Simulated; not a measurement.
# Ir2NiF4, PBE: a self-consistent calculation at fixed positions

Program: an electronic-structure code (development build), plane waves with its own PAW datasets. The cell is a known structure type with other elements put in, at an estimated volume. It was generated, and needn't be a real material.

## Input

Lengths are in Å, energies in eV and positions fractional. Keys for the starting density, mixing and convergence are left out.

```yaml
crystal:
  lattice:
    - [0.0, 3.431797, 0.0]
    - [3.431797, 0.0, 0.0]
    - [1.715899, 1.715899, -5.596233]
  atoms:
    - { symbol: Ir, position: [0.35377, 0.35377, 0.29246] }
    - { symbol: Ir, position: [0.64623, 0.64623, 0.70754] }
    - { symbol: Ni, position: [0.0, 0.0, 0.0] }
    - { symbol: F, position: [0.5, 0.0, 0.0] }
    - { symbol: F, position: [0.0, 0.5, 0.0] }
    - { symbol: F, position: [0.15331, 0.15331, 0.69338] }
    - { symbol: F, position: [0.84669, 0.84669, 0.30662] }
kpoints:
  mp_grid: { grid: [6, 6, 3], shift: [0.0, 0.0, 0.5] }
magnetization:
  spin_polarized: false
scf:
  occupations: { method: fermi_dirac }
  lower_state_search: "off"
hamiltonian:
  pseudopotentials: { kind: paw }
  xc: pbe
basis:
  ecutwfc: 420
```

## Result

- Free energy: -32923.9009 eV per cell, -4703.4144 eV per atom (its zero depends on the PAW datasets)
- Energy extrapolated to zero smearing: -32923.7164 eV per cell
- Valence electrons: 80
- k-points at the start of the run: 34
- Spin: not polarised

Electrons near each atom are the smooth valence density's integral over a sphere (radii in Å: Ir 1.40, Ni 1.38, F 0.96). The spheres may overlap, only waves up to 11 Å⁻¹ are summed, and the values aren't ionic charges.

| Atom | Electrons |
|---|---|
| Ir 1 | 15.66 |
| Ir 2 | 15.66 |
| Ni 3 | 21.56 |
| F 4 | 6.98 |
| F 5 | 6.98 |
| F 6 | 6.82 |
| F 7 | 6.82 |

Long-wave Fourier components of the smooth valence density, as its integral over the cell times exp(-iG·r), in electrons:

| h k l | d, Å | Re | Im |
|---|---|---|---|
| 0 0 1 | 5.596 | 17.1 | 0.00 |
| 0 1 0 | 3.281 | 7.33 | 0.00 |
| 0 1 1 | 3.281 | 7.33 | 0.00 |
| 1 0 0 | 3.281 | 7.33 | 0.00 |
| 1 0 1 | 3.281 | 7.33 | 0.00 |
| 0 0 2 | 2.798 | -0.42 | 0.00 |
| 0 1 2 | 2.526 | 18.4 | 0.00 |
| 0 1 -1 | 2.526 | 18.4 | 0.00 |
| 1 0 2 | 2.526 | 18.4 | 0.00 |
| 1 0 -1 | 2.526 | 18.4 | 0.00 |
| 1 1 1 | 2.427 | 27.7 | 0.00 |
| 1 -1 0 | 2.427 | 27.7 | 0.00 |
| 1 1 0 | 2.226 | -4.00 | 0.00 |
| 1 1 2 | 2.226 | -4.00 | 0.00 |

This state isn't known to be the ground state.
